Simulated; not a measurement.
# V2Rh4Sn2, r2SCAN: a self-consistent calculation at fixed positions

Program: an electronic-structure code (development build), plane waves with its own PAW datasets. The cell is strained, with displaced atoms. It was generated, and needn't be a real material.

## Input

Lengths are in Å, energies in eV and positions fractional. Keys for the starting density, mixing and convergence are left out.

```yaml
crystal:
  lattice:
    - [-3.17613, 0.003725, 3.195612]
    - [3.184352, 0.005522, 3.203833]
    - [0.001797, 6.370424, 0.009247]
  atoms:
    - { symbol: V, position: [0.976976, 0.023255, 0.49899] }
    - { symbol: V, position: [0.458538, 0.484407, 0.020375] }
    - { symbol: Rh, position: [0.004808, 0.490943, 0.238792] }
    - { symbol: Rh, position: [0.498208, 0.018947, 0.733891] }
    - { symbol: Rh, position: [0.995879, 0.494668, 0.754359] }
    - { symbol: Rh, position: [0.517444, 0.954897, 0.26335] }
    - { symbol: Sn, position: [0.997415, 0.00287, 0.002248] }
    - { symbol: Sn, position: [0.478787, 0.463868, 0.487145] }
kpoints:
  mp_grid: { grid: [4, 4, 3], shift: [0.5, 0.0, 0.5] }
magnetization:
  spin_polarized: false
scf:
  occupations: { method: fermi_dirac }
  lower_state_search: "off"
hamiltonian:
  pseudopotentials: { kind: paw }
  xc: r2scan
basis:
  ecutwfc: 500
```

## Result

- Free energy: -43574.4791 eV per cell, -5446.8099 eV per atom (its zero depends on the PAW datasets)
- Energy extrapolated to zero smearing: -43574.2867 eV per cell
- Valence electrons: 122
- k-points at the start of the run: 24
- Spin: not polarised

Electrons near each atom are the smooth valence density's integral over a sphere (radii in Å: V 1.40, Rh 1.40, Sn 1.40). The spheres may overlap, only waves up to 11 Å⁻¹ are summed, and the values aren't ionic charges.

| Atom | Electrons |
|---|---|
| V 1 | 12.05 |
| V 2 | 12.05 |
| Rh 3 | 16.43 |
| Rh 4 | 16.32 |
| Rh 5 | 16.29 |
| Rh 6 | 16.41 |
| Sn 7 | 12.42 |
| Sn 8 | 12.51 |

Long-wave Fourier components of the smooth valence density, as its integral over the cell times exp(-iG·r), in electrons:

| h k l | d, Å | Re | Im |
|---|---|---|---|
| 0 0 1 | 6.370 | -1.39 | -2.69 |
| 0 1 0 | 4.517 | -0.40 | -4.19 |
| 1 0 0 | 4.505 | 0.40 | -1.15 |
| 0 1 1 | 3.689 | 0.98 | 4.33 |
| 1 0 1 | 3.681 | 4.45 | -0.78 |
| 0 1 -1 | 3.680 | -7.76 | 0.12 |
| 1 0 -1 | 3.676 | 3.65 | -4.21 |
| 1 1 0 | 3.200 | -11.6 | 4.39 |
| 0 0 2 | 3.185 | -10.6 | -2.33 |
| 1 -1 0 | 3.180 | -10.3 | 7.38 |
| 1 1 1 | 2.863 | -1.16 | -1.75 |
| 1 1 -1 | 2.856 | 2.81 | 1.84 |
| 1 -1 -1 | 2.846 | -5.20 | 2.39 |
| 1 -1 1 | 2.845 | 7.29 | -2.69 |

This state isn't known to be the ground state.
